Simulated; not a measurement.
# Sr6Ga2N6, r2SCAN: a self-consistent calculation at fixed positions

Program: an electronic-structure code (development build), plane waves with its own PAW datasets. The cell is a slab in vacuum. It was generated, and needn't be a real material.

## Input

Lengths are in Å, energies in eV and positions fractional. Keys for the starting density, mixing and convergence are left out.

```yaml
crystal:
  lattice:
    - [7.433306, 0.0, 0.0]
    - [3.727677, 8.385573, 0.0]
    - [0.0, 0.0, 11.414496]
  atoms:
    - { symbol: Sr, position: [0.213182, 0.793786, 0.126778] }
    - { symbol: Sr, position: [0.274389, 0.139995, 0.200086] }
    - { symbol: Sr, position: [0.947848, 0.561022, 0.275656] }
    - { symbol: Sr, position: [0.655707, 0.425073, 0.045269] }
    - { symbol: Sr, position: [0.530412, 0.391507, 0.316028] }
    - { symbol: Sr, position: [0.791672, 0.019547, 0.264852] }
    - { symbol: Ga, position: [0.580986, 0.783086, 0.103596] }
    - { symbol: Ga, position: [0.280143, 0.397142, 0.0295] }
    - { symbol: "N", position: [0.382277, 0.923304, 0.014103] }
    - { symbol: "N", position: [0.059041, 0.381689, 0.080758] }
    - { symbol: "N", position: [0.607826, 0.600145, 0.220983] }
    - { symbol: "N", position: [0.556376, 0.223155, 0.151484] }
    - { symbol: "N", position: [0.850376, 0.802767, 0.113837] }
    - { symbol: "N", position: [0.161371, 0.937647, 0.332172] }
kpoints:
  mp_grid: { grid: [3, 2, 1], shift: [0.5, 0.0, 0.0] }
magnetization:
  spin_polarized: false
scf:
  occupations: { method: fermi_dirac }
  lower_state_search: "off"
hamiltonian:
  pseudopotentials: { kind: paw }
  xc: r2scan
basis:
  ecutwfc: 500
```

## Result

- Free energy: -31215.3721 eV per cell, -2229.6694 eV per atom (its zero depends on the PAW datasets)
- Energy extrapolated to zero smearing: -31215.1588 eV per cell
- Valence electrons: 116
- k-points at the start of the run: 4
- Spin: not polarised

Electrons near each atom are the smooth valence density's integral over a sphere (radii in Å: Sr 1.40, Ga 1.40, N 1.02). The spheres may overlap, only waves up to 11 Å⁻¹ are summed, and the values aren't ionic charges.

| Atom | Electrons |
|---|---|
| Sr 1 | 8.16 |
| Sr 2 | 8.11 |
| Sr 3 | 8.07 |
| Sr 4 | 8.09 |
| Sr 5 | 8.17 |
| Sr 6 | 8.17 |
| Ga 7 | 12.56 |
| Ga 8 | 12.30 |
| N 9 | 4.64 |
| N 10 | 4.73 |
| N 11 | 4.71 |
| N 12 | 4.70 |
| N 13 | 4.57 |
| N 14 | 4.40 |

Long-wave Fourier components of the smooth valence density, as the integral over the cell of the density times exp(-iG·r), in electrons:

| h k l | d, Å | Re | Im |
|---|---|---|---|
| 0 0 1 | 11.415 | 49.3 | -74.2 |
| 0 1 0 | 8.386 | -9.07 | 2.82 |
| 1 1 0 | 6.799 | -5.39 | -0.21 |
| 1 0 0 | 6.792 | -16.6 | -3.93 |
| 0 1 1 | 6.758 | -4.76 | 4.04 |
| 0 1 -1 | 6.758 | -12.2 | 2.70 |
| 1 1 1 | 5.841 | -11.6 | -1.83 |
| 1 1 -1 | 5.841 | -12.6 | -4.62 |
| 1 0 1 | 5.837 | -9.82 | -1.20 |
| 1 0 -1 | 5.837 | -17.8 | -14.8 |
| 0 0 2 | 5.707 | -6.92 | -33.9 |
| 0 1 2 | 4.718 | -0.56 | -0.96 |
| 0 1 -2 | 4.718 | -19.0 | -1.63 |
| 1 2 0 | 4.471 | 20.6 | -6.20 |

This state isn't known to be the ground state.
